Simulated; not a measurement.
# Cu4CaKO8, a composed functional: a self-consistent calculation at fixed positions

Program: an electronic-structure code (development build), plane waves with its own PAW datasets. The cell is a known structure type with other elements put in, at an estimated volume. It was generated, and needn't be a real material.

## Input

Lengths are in Å, energies in eV and positions fractional. Keys for the starting density, mixing and convergence are left out.

```yaml
crystal:
  lattice:
    - [0.0, 0.0, 5.03498949]
    - [4.0259921, -4.49178488, 2.51749474]
    - [4.0259921, 4.49178488, -2.51749474]
  atoms:
    - { symbol: Cu, position: [0.6284, 0.1244, 0.4588] }
    - { symbol: Cu, position: [0.294, 0.8756, 0.5412] }
    - { symbol: Cu, position: [0.6284, 0.5412, 0.8756] }
    - { symbol: Cu, position: [0.294, 0.4588, 0.1244] }
    - { symbol: Ca, position: [0.9339, 0.5, 0.5] }
    - { symbol: K, position: [0.0, 0.0, 0.0] }
    - { symbol: O, position: [0.2746, 0.1245, 0.4633] }
    - { symbol: O, position: [0.9358, 0.8755, 0.5367] }
    - { symbol: O, position: [0.2746, 0.5367, 0.8755] }
    - { symbol: O, position: [0.9358, 0.4633, 0.1245] }
    - { symbol: O, position: [0.4086, 0.6704, 0.3296] }
    - { symbol: O, position: [0.7494, 0.3296, 0.6704] }
    - { symbol: O, position: [0.581, 0.1872, 0.1872] }
    - { symbol: O, position: [0.581, 0.8128, 0.8128] }
kpoints:
  mp_grid: { grid: [4, 3, 3], shift: [0.5, 0.0, 0.0] }
magnetization:
  spin_polarized: false
scf:
  occupations: { method: gaussian, width: 0.2792 }
  lower_state_search: "off"
hamiltonian:
  pseudopotentials: { kind: paw }
  xc: { exchange: { pbe: 0.69, rpw86: 0.31 }, correlation: pbe }
basis:
  ecutwfc: 420
```

## Result

- Free energy: -34445.7110 eV per cell, -2460.4079 eV per atom (its zero depends on the PAW datasets)
- Energy extrapolated to zero smearing: -34445.4477 eV per cell
- Valence electrons: 143
- k-points at the start of the run: 12
- Spin: not polarised

Electrons near each atom are the smooth valence density's integral over a sphere (radii in Å: Cu 1.40, Ca 1.40, K 1.40, O 0.95). The spheres may overlap, only waves up to 11 Å⁻¹ are summed, and the values aren't ionic charges.

| Atom | Electrons |
|---|---|
| Cu 1 | 20.13 |
| Cu 2 | 20.13 |
| Cu 3 | 20.13 |
| Cu 4 | 20.13 |
| Ca 5 | 8.52 |
| K 6 | 7.86 |
| O 7 | 5.68 |
| O 8 | 5.68 |
| O 9 | 5.68 |
| O 10 | 5.68 |
| O 11 | 5.68 |
| O 12 | 5.68 |
| O 13 | 5.58 |
| O 14 | 5.58 |

Long-wave Fourier components of the smooth valence density, as its integral over the cell times exp(-iG·r), in electrons:

| h k l | d, Å | Re | Im |
|---|---|---|---|
| 0 0 1 | 5.996 | -13.7 | 0.00 |
| 0 1 0 | 5.996 | -13.7 | 0.00 |
| 0 1 -1 | 4.492 | -25.6 | 0.00 |
| 1 0 0 | 4.392 | -23.9 | -3.63 |
| 1 1 -1 | 4.392 | -23.9 | -3.63 |
| 1 0 -1 | 4.269 | 17.4 | 1.60 |
| 1 1 0 | 4.269 | 17.4 | 1.60 |
| 0 1 1 | 4.026 | -56.5 | 0.00 |
| 1 0 1 | 3.094 | -12.7 | -1.78 |
| 1 1 -2 | 3.094 | -12.7 | -1.78 |
| 1 2 -1 | 3.094 | -12.7 | -1.78 |
| 1 -1 0 | 3.094 | -12.7 | -1.78 |
| 0 0 2 | 2.998 | 32.7 | 0.00 |
| 0 2 0 | 2.998 | 32.7 | 0.00 |

This state isn't known to be the ground state.
